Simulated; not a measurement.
# Ge4Au4Dy4, PBE: a self-consistent calculation at fixed positions

Program: an electronic-structure code (development build), plane waves with its own PAW datasets. The cell is strained, with displaced atoms. It was generated, and needn't be a real material.

## Input

Lengths are in Å, energies in eV and positions fractional. Keys for the starting density, mixing and convergence are left out.

```yaml
crystal:
  lattice:
    - [6.794966, 3.915097, -0.006236]
    - [-2.26878, 3.921664, 0.010611]
    - [-0.013916, 0.012206, 7.443364]
  atoms:
    - { symbol: Ge, position: [0.164962, 0.497566, 0.478025] }
    - { symbol: Ge, position: [0.663441, 0.98819, 0.476762] }
    - { symbol: Ge, position: [0.332389, 0.990877, 0.978677] }
    - { symbol: Ge, position: [0.840819, 0.510218, 0.980748] }
    - { symbol: Au, position: [0.163807, 0.501036, 0.048404] }
    - { symbol: Au, position: [0.668506, 0.997556, 0.047456] }
    - { symbol: Au, position: [0.338001, 0.002855, 0.549236] }
    - { symbol: Au, position: [0.837276, 0.49215, 0.548133] }
    - { symbol: Dy, position: [0.001273, 0.992872, 0.003914] }
    - { symbol: Dy, position: [0.499989, 0.504678, 0.001027] }
    - { symbol: Dy, position: [0.995582, 0.997023, 0.499155] }
    - { symbol: Dy, position: [0.49935, 0.50403, 0.4995] }
kpoints:
  mp_grid: { grid: [3, 4, 3], shift: [0.0, 0.0, 0.0] }
magnetization:
  spin_polarized: false
scf:
  occupations: { method: fermi_dirac }
  lower_state_search: "off"
hamiltonian:
  pseudopotentials: { kind: paw }
  xc: pbe
basis:
  ecutwfc: 420
```

## Result

- Free energy: -112180.6701 eV per cell, -9348.3892 eV per atom (its zero depends on the PAW datasets)
- Energy extrapolated to zero smearing: -112179.2946 eV per cell
- Valence electrons: 212
- k-points at the start of the run: 19
- Spin: not polarised

Electrons near each atom are the smooth valence density's integral over a sphere (radii in Å: Ge 1.40, Au 1.40, Dy 1.40). The spheres may overlap, only waves up to 11 Å⁻¹ are summed, and the values aren't ionic charges.

| Atom | Electrons |
|---|---|
| Ge 1 | 13.16 |
| Ge 2 | 13.20 |
| Ge 3 | 13.18 |
| Ge 4 | 13.20 |
| Au 5 | 18.19 |
| Au 6 | 18.14 |
| Au 7 | 18.15 |
| Au 8 | 18.16 |
| Dy 9 | 18.46 |
| Dy 10 | 18.38 |
| Dy 11 | 18.40 |
| Dy 12 | 18.42 |

Long-wave Fourier components of the smooth valence density, as its integral over the cell times exp(-iG·r), in electrons:

| h k l | d, Å | Re | Im |
|---|---|---|---|
| 1 0 0 | 7.842 | 0.86 | 0.17 |
| 0 0 1 | 7.443 | 0.09 | -0.94 |
| 1 0 -1 | 5.403 | 0.76 | -0.06 |
| 1 0 1 | 5.394 | 1.41 | -1.13 |
| 0 1 0 | 4.531 | 0.00 | 3.32 |
| 1 -1 0 | 3.926 | 7.94 | 1.40 |
| 2 0 0 | 3.921 | 11.6 | 1.45 |
| 1 1 0 | 3.920 | 6.68 | 0.18 |
| 0 1 1 | 3.878 | 0.39 | 2.28 |
| 0 1 -1 | 3.862 | -0.26 | 2.40 |
| 0 0 2 | 3.722 | 145 | -20.5 |
| 1 -1 -1 | 3.479 | -18.2 | 6.91 |
| 1 1 1 | 3.473 | 18.9 | 7.67 |
| 2 0 -1 | 3.471 | 17.8 | -8.54 |

This state isn't known to be the ground state.
